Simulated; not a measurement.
# CuFeB2, PBE: a self-consistent calculation at fixed positions

Program: an electronic-structure code (development build), plane waves with its own PAW datasets. The cell is a known structure type with other elements put in, then strained and with its atoms displaced. It was generated, and needn't be a real material.

## Input

Lengths are in Å, energies in eV and positions fractional. Keys for the starting density, mixing and convergence are left out.

```yaml
crystal:
  lattice:
    - [0.787726, -2.98904, 0.024764]
    - [0.002413, 1.620149, -2.558623]
    - [5.185816, 2.95469, -0.051056]
  atoms:
    - { symbol: Cu, position: [0.022652, 0.023368, 0.985259] }
    - { symbol: Fe, position: [0.537911, 0.507699, 0.497652] }
    - { symbol: B, position: [0.076143, 0.87594, 0.337637] }
    - { symbol: B, position: [0.863827, 0.060846, 0.651813] }
kpoints:
  mp_grid: { grid: [7, 7, 3], shift: [0.5, 0.0, 0.5] }
magnetization:
  spin_polarized: false
scf:
  occupations: { method: fermi_dirac }
  lower_state_search: "off"
hamiltonian:
  pseudopotentials: { kind: paw }
  xc: pbe
basis:
  ecutwfc: 420
```

## Result

- Free energy: -11413.5497 eV per cell, -2853.3874 eV per atom (its zero depends on the PAW datasets)
- Energy extrapolated to zero smearing: -11413.5120 eV per cell
- Valence electrons: 41
- k-points at the start of the run: 74
- Spin: not polarised

Electrons near each atom are the smooth valence density's integral over a sphere (radii in Å: Cu 1.40, Fe 1.40, B 1.15). The spheres may overlap, only waves up to 11 Å⁻¹ are summed, and the values aren't ionic charges.

| Atom | Electrons |
|---|---|
| Cu 1 | 18.58 |
| Fe 2 | 16.88 |
| B 3 | 3.05 |
| B 4 | 3.14 |

Long-wave Fourier components of the smooth valence density, as its integral over the cell times exp(-iG·r), in electrons:

| h k l | d, Å | Re | Im |
|---|---|---|---|
| 0 0 1 | 5.686 | 0.31 | 1.32 |
| 0 0 2 | 2.843 | 23.9 | 2.86 |
| 1 -1 -1 | 2.640 | 4.52 | 0.92 |
| 1 0 0 | 2.607 | 4.83 | 0.99 |
| 1 -1 0 | 2.544 | 24.1 | -1.90 |
| 0 1 0 | 2.543 | 4.53 | -1.05 |
| 1 0 -1 | 2.506 | 22.9 | -5.71 |
| 0 1 1 | 2.482 | 23.2 | -1.09 |
| 1 -1 -2 | 2.269 | 20.0 | -4.23 |
| 1 0 1 | 2.254 | 20.2 | -3.06 |
| 0 1 -1 | 2.189 | 19.7 | -3.73 |
| 1 -1 1 | 2.097 | 2.00 | 2.65 |
| 0 1 2 | 2.076 | 2.20 | 0.42 |
| 1 0 -2 | 2.071 | 1.84 | -1.57 |

This state isn't known to be the ground state.
